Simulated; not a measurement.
# ErH2, PBE: a self-consistent calculation at fixed positions

Program: an electronic-structure code (development build), plane waves with its own PAW datasets. The cell matches entry 9009012 of the Crystallography Open Database, at 1.001 times its volume per atom.

## Input

Lengths are in Å, energies in eV and positions fractional. Keys for the starting density, mixing and convergence are left out.

```yaml
crystal:
  lattice:
    - [0.0, 2.562251, 2.562251]
    - [2.562251, 0.0, 2.562251]
    - [2.562251, 2.562251, 0.0]
  atoms:
    - { symbol: Er, position: [0.0, 0.0, 0.0] }
    - { symbol: H, position: [0.25, 0.25, 0.25] }
    - { symbol: H, position: [0.75, 0.75, 0.75] }
kpoints:
  mp_grid: { grid: [6, 6, 6], shift: [0.0, 0.0, 0.0] }
magnetization:
  spin_polarized: false
scf:
  occupations: { method: methfessel_paxton, width: 0.034 }
  lower_state_search: "off"
hamiltonian:
  pseudopotentials: { kind: paw }
  xc: pbe
basis:
  ecutwfc: 420
```

## Result

- Free energy: -12119.2443 eV per cell, -4039.7481 eV per atom (its zero depends on the PAW datasets)
- Energy extrapolated to zero smearing: -12119.2430 eV per cell
- Valence electrons: 24
- k-points at the start of the run: 16
- Spin: not polarised

Electrons near each atom are the smooth valence density's integral over a sphere (radii in Å: Er 1.40, H 0.66). The spheres may overlap, only waves up to 11 Å⁻¹ are summed, and the values aren't ionic charges.

| Atom | Electrons |
|---|---|
| Er 1 | 20.06 |
| H 2 | 0.70 |
| H 3 | 0.70 |

Long-wave Fourier components of the smooth valence density, as its integral over the cell times exp(-iG·r), in electrons:

| h k l | d, Å | Re | Im |
|---|---|---|---|
| 0 1 0 | 2.959 | 14.4 | 0.00 |
| 1 0 0 | 2.959 | 14.4 | 0.00 |
| 1 1 1 | 2.959 | 14.4 | 0.00 |
| 0 0 1 | 2.959 | 14.4 | 0.00 |
| 0 1 1 | 2.562 | 11.6 | 0.00 |
| 1 0 1 | 2.562 | 11.6 | 0.00 |
| 1 1 0 | 2.562 | 11.6 | 0.00 |
| 1 -1 0 | 1.812 | 9.92 | 0.00 |
| 1 2 1 | 1.812 | 9.92 | 0.00 |
| 2 1 1 | 1.812 | 9.92 | 0.00 |
| 0 1 -1 | 1.812 | 9.92 | 0.00 |
| 1 0 -1 | 1.812 | 9.92 | 0.00 |
| 1 1 2 | 1.812 | 9.92 | 0.00 |
| 0 1 2 | 1.545 | 7.05 | 0.00 |

This state isn't known to be the ground state.
